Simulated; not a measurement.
# W2Ru6, r2SCAN: a self-consistent calculation at fixed positions

Program: an electronic-structure code (development build), plane waves with its own PAW datasets. The cell is a known structure type with other elements put in, at an estimated volume. It was generated, and needn't be a real material.

## Input

Lengths are in Å, energies in eV and positions fractional. Keys for the starting density, mixing and convergence are left out.

```yaml
crystal:
  lattice:
    - [5.487371, 0.0, 0.0]
    - [-2.743685, 4.752206, 0.0]
    - [0.0, 0.0, 4.377419]
  atoms:
    - { symbol: W, position: [0.3333, 0.6667, 0.25] }
    - { symbol: W, position: [0.6666, 0.3333, 0.75] }
    - { symbol: Ru, position: [0.833, 0.666, 0.25] }
    - { symbol: Ru, position: [0.167, 0.833, 0.75] }
    - { symbol: Ru, position: [0.334, 0.167, 0.25] }
    - { symbol: Ru, position: [0.167, 0.334, 0.75] }
    - { symbol: Ru, position: [0.833, 0.167, 0.25] }
    - { symbol: Ru, position: [0.666, 0.833, 0.75] }
kpoints:
  mp_grid: { grid: [4, 4, 4], shift: [0.0, 0.0, 0.0] }
magnetization:
  spin_polarized: false
scf:
  occupations: { method: fermi_dirac, width: 0.116 }
  lower_state_search: "off"
hamiltonian:
  pseudopotentials: { kind: paw }
  xc: r2scan
basis:
  ecutwfc: 500
```

## Result

- Free energy: -56139.3498 eV per cell, -7017.4187 eV per atom (its zero depends on the PAW datasets)
- Energy extrapolated to zero smearing: -56139.1679 eV per cell
- Valence electrons: 124
- k-points at the start of the run: 21
- Spin: not polarised

Electrons near each atom are the smooth valence density's integral over a sphere (radii in Å: W 1.40, Ru 1.40). The spheres may overlap, only waves up to 11 Å⁻¹ are summed, and the values aren't ionic charges.

| Atom | Electrons |
|---|---|
| W 1 | 12.60 |
| W 2 | 12.60 |
| Ru 3 | 15.43 |
| Ru 4 | 15.43 |
| Ru 5 | 15.43 |
| Ru 6 | 15.43 |
| Ru 7 | 15.43 |
| Ru 8 | 15.43 |

Long-wave Fourier components of the smooth valence density, as its integral over the cell times exp(-iG·r), in electrons:

| h k l | d, Å | Re | Im |
|---|---|---|---|
| 0 1 0 | 4.752 | 2.11 | 0.00 |
| 1 0 0 | 4.752 | 2.11 | 0.00 |
| 1 -1 0 | 4.752 | 2.11 | 0.00 |
| 0 1 1 | 3.220 | -4.20 | 0.00 |
| 0 1 -1 | 3.220 | 4.20 | 0.00 |
| 1 0 1 | 3.220 | 4.20 | 0.00 |
| 1 0 -1 | 3.220 | -4.20 | 0.00 |
| 1 -1 1 | 3.220 | -4.20 | 0.00 |
| 1 -1 -1 | 3.220 | 4.20 | 0.00 |
| 1 1 0 | 2.744 | -4.53 | 0.00 |
| 1 -2 0 | 2.744 | -4.53 | 0.00 |
| 2 -1 0 | 2.744 | -4.53 | 0.01 |
| 0 2 0 | 2.376 | -27.6 | 0.00 |
| 2 0 0 | 2.376 | -27.6 | 0.00 |

This state isn't known to be the ground state.
